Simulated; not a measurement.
# S2, PBE: a self-consistent calculation at fixed positions

Program: an electronic-structure code (development build), plane waves with its own PAW datasets. The system is an isolated atom, molecule or cluster in a periodic box.

## Input

Lengths are in Å, energies in eV and positions fractional. Keys for the starting density, mixing and convergence are left out.

```yaml
crystal:
  lattice:
    - [11.580024, 0.0, 0.0]
    - [0.0, 11.580024, 0.0]
    - [0.0, 0.0, 11.580024]
  atoms:
    - { symbol: S, position: [0.5, 0.5, 0.404942184], spin: 1.0 }
    - { symbol: S, position: [0.5, 0.5, 0.595057816], spin: 1.0 }
kpoints:
  mp_grid: { grid: [1, 1, 1], shift: [0.0, 0.0, 0.0] }
magnetization:
  spin_polarized: true
scf:
  occupations: { method: gaussian, width: 0.0103 }
hamiltonian:
  pseudopotentials: { kind: paw }
  xc: pbe
basis:
  ecutwfc: 420
```

## Result

- Free energy: -1802.2056 eV per cell, -901.1028 eV per atom (its zero depends on the PAW datasets)
- Energy extrapolated to zero smearing: -1802.2056 eV per cell
- Valence electrons: 12
- k-points at the start of the run: 1
- Spin: collinear
- Total spin moment of the cell: about 2.0 μB

Electrons near each atom are the smooth valence density's integral over a sphere (radii in Å: S 1.32). The spheres may overlap, only waves up to 11 Å⁻¹ are summed, and the values aren't ionic charges. The spin moments are the program's own, from other spheres that don't overlap.

| Atom | Electrons | Spin moment, μB |
|---|---|---|
| S 1 | 4.95 | 0.55 |
| S 2 | 4.95 | 0.55 |

Long-wave Fourier components of the smooth valence density, as its integral over the cell times exp(-iG·r), in electrons:

| h k l | d, Å | Re | Im |
|---|---|---|---|
| 0 0 1 | 11.580 | -9.40 | 0.00 |
| 0 1 0 | 11.580 | -11.3 | 0.00 |
| 1 0 0 | 11.580 | -11.3 | 0.00 |
| 0 1 1 | 8.188 | 8.84 | 0.00 |
| 0 1 -1 | 8.188 | 8.84 | 0.00 |
| 1 0 1 | 8.188 | 8.84 | 0.00 |
| 1 0 -1 | 8.188 | 8.84 | 0.00 |
| 1 1 0 | 8.188 | 10.6 | 0.00 |
| 1 -1 0 | 8.188 | 10.6 | 0.00 |
| 1 1 1 | 6.686 | -8.31 | 0.00 |
| 1 1 -1 | 6.686 | -8.31 | 0.00 |
| 1 -1 1 | 6.686 | -8.31 | 0.00 |
| 1 -1 -1 | 6.686 | -8.31 | 0.00 |
| 0 0 2 | 5.790 | 3.60 | 0.00 |

This state isn't known to be the ground state.
